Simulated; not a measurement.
# Se8In4Tl4, a composed functional: a self-consistent calculation at fixed positions

Program: an electronic-structure code (development build), plane waves with its own PAW datasets. The cell is a slab in vacuum. It was generated, and needn't be a real material.

## Input

Lengths are in Å, energies in eV and positions fractional. Keys for the starting density, mixing and convergence are left out.

```yaml
crystal:
  lattice:
    - [6.990352, 0.0, 0.0]
    - [-1.678843, -6.248861, 0.0]
    - [0.0, 0.0, 25.43032645]
  atoms:
    - { symbol: Se, position: [0.590549, 0.805318, 0.43825203] }
    - { symbol: Se, position: [0.183598, 0.23871, 0.62775424] }
    - { symbol: Se, position: [0.475405, 0.221165, 0.33424659] }
    - { symbol: Se, position: [0.998238, 0.648762, 0.52805773] }
    - { symbol: Se, position: [0.025014, 0.623878, 0.36535113] }
    - { symbol: Se, position: [0.605721, 0.077971, 0.5557059] }
    - { symbol: Se, position: [0.175574, 0.205279, 0.4634727] }
    - { symbol: Se, position: [0.783957, 0.627923, 0.66575341] }
    - { symbol: In, position: [0.926561, 0.114946, 0.34807927] }
    - { symbol: In, position: [0.50461, 0.521538, 0.55044044] }
    - { symbol: In, position: [0.721379, 0.299636, 0.44741324] }
    - { symbol: In, position: [0.312689, 0.732862, 0.65017583] }
    - { symbol: Tl, position: [0.216457, 0.812836, 0.44548932] }
    - { symbol: Tl, position: [0.833917, 0.265585, 0.65063963] }
    - { symbol: Tl, position: [0.426653, 0.595999, 0.35154557] }
    - { symbol: Tl, position: [0.005612, 0.03675, 0.54457647] }
kpoints:
  mp_grid: { grid: [3, 3, 1], shift: [0.5, 0.5, 0.0] }
magnetization:
  spin_polarized: false
scf:
  occupations: { method: fermi_dirac }
  lower_state_search: "off"
hamiltonian:
  pseudopotentials: { kind: paw }
  xc: { exchange: r2scan, correlation: pbe }
efield:
  axis: 3
  dipole_correction: true
basis:
  ecutwfc: 500
```

## Result

- Free energy: -112094.6599 eV per cell, -7005.9162 eV per atom (its zero depends on the PAW datasets)
- Energy extrapolated to zero smearing: -112094.5890 eV per cell
- Valence electrons: 232
- k-points at the start of the run: 5
- Spin: not polarised

Electrons near each atom are the smooth valence density's integral over a sphere (radii in Å: Se 1.40, In 1.40, Tl 1.40). The spheres may overlap, only waves up to 11 Å⁻¹ are summed, and the values aren't ionic charges.

| Atom | Electrons |
|---|---|
| Se 1 | 14.97 |
| Se 2 | 15.05 |
| Se 3 | 14.89 |
| Se 4 | 15.04 |
| Se 5 | 14.97 |
| Se 6 | 14.89 |
| Se 7 | 15.08 |
| Se 8 | 14.94 |
| In 9 | 11.19 |
| In 10 | 11.20 |
| In 11 | 11.22 |
| In 12 | 11.19 |
| Tl 13 | 11.35 |
| Tl 14 | 11.28 |
| Tl 15 | 11.23 |
| Tl 16 | 11.38 |

Long-wave Fourier components of the smooth valence density, as its integral over the cell times exp(-iG·r), in electrons:

| h k l | d, Å | Re | Im |
|---|---|---|---|
| 0 0 1 | 25.430 | -177 | -2.77 |
| 0 0 2 | 12.715 | 58.5 | 3.83 |
| 0 0 3 | 8.477 | 33.5 | -2.84 |
| 1 0 0 | 6.751 | 7.95 | -0.10 |
| 1 0 1 | 6.525 | -16.3 | 12.4 |
| 1 0 -1 | 6.525 | 1.47 | -8.81 |
| 0 0 4 | 6.358 | -43.7 | 0.95 |
| 0 1 0 | 6.249 | -6.26 | -6.05 |
| 0 1 1 | 6.068 | -2.90 | -1.66 |
| 0 1 -1 | 6.068 | 1.55 | 7.66 |
| 1 0 2 | 5.963 | 13.8 | -14.0 |
| 1 0 -2 | 5.963 | -3.39 | 6.28 |
| 0 1 2 | 5.608 | 9.05 | 5.83 |
| 0 1 -2 | 5.608 | 20.1 | 0.63 |

This state isn't known to be the ground state.
